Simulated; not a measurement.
# Pd4Ge4, LDA with spin-orbit coupling: a self-consistent calculation at fixed positions

Program: an electronic-structure code (development build), plane waves with its own PAW datasets. The cell is strained, with displaced atoms. It was generated, and needn't be a real material.

## Input

Lengths are in Å, energies in eV and positions fractional. Keys for the starting density, mixing and convergence are left out.

```yaml
crystal:
  lattice:
    - [6.051168, 0.036054, 0.01402]
    - [0.033306, 5.613238, 0.022198]
    - [0.007797, 0.013364, 3.381142]
  atoms:
    - { symbol: Pd, position: [0.148917, 0.964221, 0.22238], spin: 1, spin_axis: [0.00231, 0.00395, 0.99999] }
    - { symbol: Pd, position: [0.863864, 0.98647, 0.745401], spin: 1, spin_axis: [0.00231, 0.00395, 0.99999] }
    - { symbol: Pd, position: [0.690461, 0.529111, 0.732034], spin: 1, spin_axis: [0.00231, 0.00395, 0.99999] }
    - { symbol: Pd, position: [0.320234, 0.488073, 0.299023], spin: 1, spin_axis: [0.00231, 0.00395, 0.99999] }
    - { symbol: Ge, position: [0.628723, 0.189766, 0.27211] }
    - { symbol: Ge, position: [0.483574, 0.816481, 0.775873] }
    - { symbol: Ge, position: [0.054886, 0.322198, 0.737121] }
    - { symbol: Ge, position: [0.904672, 0.720299, 0.255779] }
kpoints:
  mp_grid: { grid: [3, 3, 5], shift: [0.5, 0.5, 0.5] }
magnetization:
  noncollinear: true
  spin_orbit: true
scf:
  occupations: { method: fermi_dirac, width: 0.0209 }
hamiltonian:
  pseudopotentials: { kind: paw_fr }
  xc: lda
basis:
  ecutwfc: 420
```

## Result

- Free energy: -44248.1493 eV per cell, -5531.0187 eV per atom (its zero depends on the PAW datasets)
- Energy extrapolated to zero smearing: -44248.1474 eV per cell
- Valence electrons: 128
- k-points at the start of the run: 45
- Spin: spinor wavefunctions, with every site's spin moment under 0.01 μB

Electrons near each atom are the smooth valence density's integral over a sphere (radii in Å: Pd 1.40, Ge 1.40). The spheres may overlap, only waves up to 11 Å⁻¹ are summed, and the values aren't ionic charges.

| Atom | Electrons |
|---|---|
| Pd 1 | 18.00 |
| Pd 2 | 18.34 |
| Pd 3 | 18.14 |
| Pd 4 | 17.52 |
| Ge 5 | 13.20 |
| Ge 6 | 13.64 |
| Ge 7 | 13.42 |
| Ge 8 | 14.34 |

Long-wave Fourier components of the smooth valence density, as its integral over the cell times exp(-iG·r), in electrons:

| h k l | d, Å | Re | Im |
|---|---|---|---|
| 1 0 0 | 6.051 | 8.34 | 10.1 |
| 0 1 0 | 5.613 | 1.71 | 7.38 |
| 1 1 0 | 4.140 | 12.0 | 1.21 |
| 1 -1 0 | 4.091 | 17.5 | 3.55 |
| 0 0 1 | 3.381 | -4.44 | 0.65 |
| 2 0 0 | 3.025 | -1.00 | -3.37 |
| 1 0 1 | 2.957 | -20.5 | -1.44 |
| 1 0 -1 | 2.946 | 23.0 | -0.47 |
| 0 1 1 | 2.906 | 6.04 | 1.45 |
| 0 1 -1 | 2.886 | 7.58 | 5.35 |
| 0 2 0 | 2.806 | 14.5 | 8.79 |
| 2 1 0 | 2.676 | -10.5 | 1.60 |
| 2 -1 0 | 2.650 | 29.5 | -5.78 |
| 1 1 1 | 2.630 | 32.8 | -15.2 |

This state isn't known to be the ground state.
